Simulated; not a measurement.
# Ge2, HSE06 with spin-orbit coupling: a self-consistent calculation at fixed positions

Program: an electronic-structure code (development build), plane waves with its own PAW datasets. The cell is a known structure type with other elements put in, at an estimated volume. It was generated, and needn't be a real material.

## Input

Lengths are in Å, energies in eV and positions fractional. Keys for the starting density, mixing and convergence are left out.

```yaml
crystal:
  lattice:
    - [0.0, 0.0, 2.813868]
    - [2.577334, -2.577325, 1.406934]
    - [2.577334, 2.577325, -1.406934]
  atoms:
    - { symbol: Ge, position: [0.0, 0.0, 0.0] }
    - { symbol: Ge, position: [0.75, 0.5, 0.5] }
kpoints:
  mp_grid: { grid: [4, 3, 3], shift: [0, 0, 0] }
magnetization:
  noncollinear: true
  spin_orbit: true
scf:
  occupations: { method: fermi_dirac }
hamiltonian:
  pseudopotentials: { kind: paw_fr }
  xc: hse06
basis:
  ecutwfc: 420
```

## Result

The hybrid ran on the mesh above. Its free energy and density were then corrected to a 7×5×5 mesh, by adding the change that a PBE run showed between the two meshes.

- Free energy: -8589.7128 eV per cell, -4294.8564 eV per atom (its zero depends on the PAW datasets)
- Valence electrons: 28
- k-points at the start of the run: 14
- Spin: spinor wavefunctions, with every site's spin moment under 0.01 μB

Electrons near each atom are the smooth valence density's integral over a sphere (radii in Å: Ge 1.40). The spheres may overlap, only waves up to 11 Å⁻¹ are summed, and the values aren't ionic charges.

| Atom | Electrons |
|---|---|
| Ge 1 | 12.83 |
| Ge 2 | 12.83 |

Long-wave Fourier components of the smooth valence density, as its integral over the cell times exp(-iG·r), in electrons:

| h k l | d, Å | Re | Im |
|---|---|---|---|
| 0 1 1 | 2.577 | 17.5 | 0.00 |
| 0 1 -1 | 2.577 | 17.5 | 0.00 |
| 1 0 0 | 2.470 | 8.52 | 8.52 |
| 1 0 -1 | 2.470 | 8.53 | -8.53 |
| 1 1 0 | 2.470 | 8.53 | -8.53 |
| 1 1 -1 | 2.470 | 8.53 | 8.53 |
| 0 0 2 | 1.822 | 13.4 | 0.00 |
| 0 2 0 | 1.822 | 13.4 | 0.00 |
| 1 0 1 | 1.783 | 6.59 | -6.59 |
| 1 0 -2 | 1.783 | 6.58 | 6.58 |
| 1 1 1 | 1.783 | 6.58 | 6.58 |
| 1 1 -2 | 1.783 | 6.59 | -6.59 |
| 1 2 0 | 1.783 | 6.58 | 6.58 |
| 1 2 -1 | 1.783 | 6.59 | -6.59 |

This state isn't known to be the ground state.
